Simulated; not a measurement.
# O6Li4Si2, r2SCAN: a self-consistent calculation at fixed positions

Program: an electronic-structure code (development build), plane waves with its own PAW datasets. The cell is strained, with displaced atoms. It was generated, and needn't be a real material.

## Input

Lengths are in Å, energies in eV and positions fractional. Keys for the starting density, mixing and convergence are left out.

```yaml
crystal:
  lattice:
    - [0.088113, 5.315795, 0.104544]
    - [4.576453, -2.581462, -0.098612]
    - [0.04629, -0.090592, -4.618217]
  atoms:
    - { symbol: O, position: [0.491285, 0.31453, 0.537697] }
    - { symbol: O, position: [0.546416, 0.715195, 0.027059] }
    - { symbol: O, position: [0.218106, 0.709667, 0.552572] }
    - { symbol: O, position: [0.814372, 0.268578, 0.080993] }
    - { symbol: O, position: [0.095544, 0.0135, 0.13118] }
    - { symbol: O, position: [0.935065, 0.995102, 0.665175] }
    - { symbol: Li, position: [0.491025, 0.303505, 0.993508] }
    - { symbol: Li, position: [0.5437, 0.689825, 0.497281] }
    - { symbol: Li, position: [0.17719, 0.666013, 0.989386] }
    - { symbol: Li, position: [0.843369, 0.319587, 0.488977] }
    - { symbol: Si, position: [0.136847, 0.032213, 0.45282] }
    - { symbol: Si, position: [0.828139, 0.974626, 0.015986] }
kpoints:
  mp_grid: { grid: [4, 4, 4], shift: [0.5, 0.5, 0.5] }
magnetization:
  spin_polarized: false
scf:
  occupations: { method: methfessel_paxton, width: 0.2816 }
  lower_state_search: "off"
hamiltonian:
  pseudopotentials: { kind: paw }
  xc: r2scan
basis:
  ecutwfc: 500
```

## Result

- Free energy: -5520.0758 eV per cell, -460.0063 eV per atom (its zero depends on the PAW datasets)
- Energy extrapolated to zero smearing: -5520.0758 eV per cell
- Valence electrons: 56
- k-points at the start of the run: 32
- Spin: not polarised

Electrons near each atom are the smooth valence density's integral over a sphere (radii in Å: O 0.95, Li 1.40, Si 1.40). The spheres may overlap, only waves up to 11 Å⁻¹ are summed, and the values aren't ionic charges.

| Atom | Electrons |
|---|---|
| O 1 | 5.77 |
| O 2 | 5.99 |
| O 3 | 5.69 |
| O 4 | 5.89 |
| O 5 | 6.31 |
| O 6 | 6.16 |
| Li 7 | 3.53 |
| Li 8 | 3.92 |
| Li 9 | 3.38 |
| Li 10 | 3.66 |
| Si 11 | 7.66 |
| Si 12 | 9.04 |

Long-wave Fourier components of the smooth valence density, as the integral over the cell of the density times exp(-iG·r), in electrons:

| h k l | d, Å | Re | Im |
|---|---|---|---|
| 1 0 0 | 4.672 | 1.90 | 0.61 |
| 0 1 0 | 4.618 | 5.57 | -0.30 |
| 0 0 1 | 4.615 | 0.52 | -0.56 |
| 1 -1 0 | 4.538 | 4.42 | 1.64 |
| 1 0 -1 | 3.324 | 0.32 | 5.69 |
| 1 -1 -1 | 3.310 | 1.61 | 3.81 |
| 0 1 1 | 3.299 | -0.34 | -0.08 |
| 1 0 1 | 3.244 | 1.44 | 4.72 |
| 0 1 -1 | 3.230 | 4.91 | 0.36 |
| 1 -1 1 | 3.166 | -0.12 | 6.11 |
| 1 1 0 | 2.703 | 19.1 | -1.46 |
| 2 -1 0 | 2.655 | -7.85 | 1.63 |
| 1 -2 0 | 2.625 | 18.8 | -0.51 |
| 2 -1 -1 | 2.342 | 7.13 | -11.6 |

This state isn't known to be the ground state.
